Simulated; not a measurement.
# MnI, r2SCAN: a self-consistent calculation at fixed positions

Program: an electronic-structure code (development build), plane waves with its own PAW datasets. The cell is a crystal's, with a point defect. It was generated, and needn't be a real material.

## Input

Lengths are in Å, energies in eV and positions fractional. Keys for the starting density, mixing and convergence are left out.

```yaml
crystal:
  lattice:
    - [4.216594, 0.013438, -0.005192]
    - [-2.096659, 3.56716, 0.050379]
    - [-0.008512, 0.090456, 6.814896]
  atoms:
    - { symbol: Mn, position: [0.015279, 0.0035, 0.985696] }
    - { symbol: I, position: [0.36728, 0.647405, 0.258511] }
kpoints:
  mp_grid: { grid: [5, 5, 3], shift: [0.0, 0.5, 0.5] }
magnetization:
  spin_polarized: false
scf:
  occupations: { method: fermi_dirac }
  lower_state_search: "off"
hamiltonian:
  pseudopotentials: { kind: paw }
  xc: r2scan
basis:
  ecutwfc: 500
```

## Result

- Free energy: -11427.0706 eV per cell, -5713.5353 eV per atom (its zero depends on the PAW datasets)
- Energy extrapolated to zero smearing: -11427.0099 eV per cell
- Valence electrons: 32
- k-points at the start of the run: 38
- Spin: not polarised

Electrons near each atom are the smooth valence density's integral over a sphere (radii in Å: Mn 1.40, I 1.40). The spheres may overlap, only waves up to 11 Å⁻¹ are summed, and the values aren't ionic charges.

| Atom | Electrons |
|---|---|
| Mn 1 | 13.74 |
| I 2 | 15.03 |

Long-wave Fourier components of the smooth valence density, as its integral over the cell times exp(-iG·r), in electrons:

| h k l | d, Å | Re | Im |
|---|---|---|---|
| 0 0 1 | 6.813 | 12.8 | -14.0 |
| 1 0 0 | 3.642 | 3.54 | -9.80 |
| 1 -1 0 | 3.621 | 9.19 | 10.6 |
| 0 1 0 | 3.573 | 4.42 | 9.02 |
| 0 0 2 | 3.406 | -0.05 | 2.95 |
| 1 0 1 | 3.227 | 3.31 | 7.45 |
| 1 -1 -1 | 3.219 | 0.34 | -4.21 |
| 0 1 1 | 3.199 | 19.5 | 6.65 |
| 1 0 -1 | 3.197 | 18.8 | -8.70 |
| 1 -1 1 | 3.177 | 21.1 | 1.58 |
| 0 1 -1 | 3.130 | 2.61 | -7.81 |
| 1 0 2 | 2.502 | 15.6 | 6.37 |
| 1 -1 -2 | 2.501 | 11.5 | -10.4 |
| 0 1 2 | 2.499 | 13.4 | -5.78 |

This state isn't known to be the ground state.
